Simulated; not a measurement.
# SnOYb3, a composed functional: a self-consistent calculation at fixed positions

Program: an electronic-structure code (development build), plane waves with its own PAW datasets. The cell is strained, with displaced atoms. It was generated, and needn't be a real material.

## Input

Lengths are in Å, energies in eV and positions fractional. Keys for the starting density, mixing and convergence are left out.

```yaml
crystal:
  lattice:
    - [4.873951, 0.004606, 0.041779]
    - [0.004606, 4.853361, -0.035769]
    - [0.041779, -0.035769, 4.8732]
  atoms:
    - { symbol: Sn, position: [0.009057, 0.021711, 0.948254] }
    - { symbol: O, position: [0.494077, 0.49738, 0.526236] }
    - { symbol: Yb, position: [0.961243, 0.544415, 0.462591], spin: 1.0 }
    - { symbol: Yb, position: [0.500228, 0.998817, 0.549716], spin: 1.0 }
    - { symbol: Yb, position: [0.51651, 0.484952, 0.988625], spin: 1.0 }
kpoints:
  mp_grid: { grid: [2, 2, 2], shift: [0, 0, 0] }
magnetization:
  spin_polarized: true
scf:
  occupations: { method: cold, width: 0.0126 }
hamiltonian:
  pseudopotentials: { kind: paw }
  xc: { exchange: pbesol, correlation: pbesol, exx: { coeff: 0.101 } }
basis:
  ecutwfc: 420
```

## Result

The hybrid ran on the mesh above. Its free energy and density were then corrected to a 4×4×4 mesh, by adding the change that a PBEsol run showed between the two meshes.

- Free energy: -47591.3926 eV per cell, -9518.2785 eV per atom (its zero depends on the PAW datasets)
- Valence electrons: 92
- k-points at the start of the run: 8
- Spin: collinear
- Total spin moment of the cell: about 0.0 μB

Electrons near each atom are the smooth valence density's integral over a sphere (radii in Å: Sn 1.40, O 0.95, Yb 1.40). The spheres may overlap, only waves up to 11 Å⁻¹ are summed, and the values aren't ionic charges. The spin moments are the program's own, from other spheres that don't overlap.

| Atom | Electrons | Spin moment, μB |
|---|---|---|
| Sn 1 | 12.35 | 0.06 |
| O 2 | 5.66 | 0.01 |
| Yb 3 | 22.15 | 0.03 |
| Yb 4 | 22.18 | 0.04 |
| Yb 5 | 22.18 | 0.03 |

Long-wave Fourier components of the smooth valence density, as its integral over the cell times exp(-iG·r), in electrons:

| h k l | d, Å | Re | Im |
|---|---|---|---|
| 1 0 0 | 4.873 | -14.9 | 6.22 |
| 0 0 1 | 4.872 | -13.5 | 7.51 |
| 0 1 0 | 4.853 | -13.7 | 2.20 |
| 1 0 1 | 3.476 | -2.96 | -11.4 |
| 0 1 -1 | 3.464 | -6.15 | -18.0 |
| 1 1 0 | 3.442 | -3.90 | -1.14 |
| 1 -1 0 | 3.435 | -1.77 | -11.4 |
| 1 0 -1 | 3.416 | -5.09 | 5.93 |
| 0 1 1 | 3.413 | -2.97 | 2.60 |
| 1 -1 1 | 2.838 | 45.4 | 7.59 |
| 1 1 1 | 2.814 | 49.9 | 0.85 |
| 1 1 -1 | 2.809 | 48.6 | -5.29 |
| 1 -1 -1 | 2.778 | 48.4 | 2.35 |
| 2 0 0 | 2.437 | 51.5 | 3.25 |

This state isn't known to be the ground state.
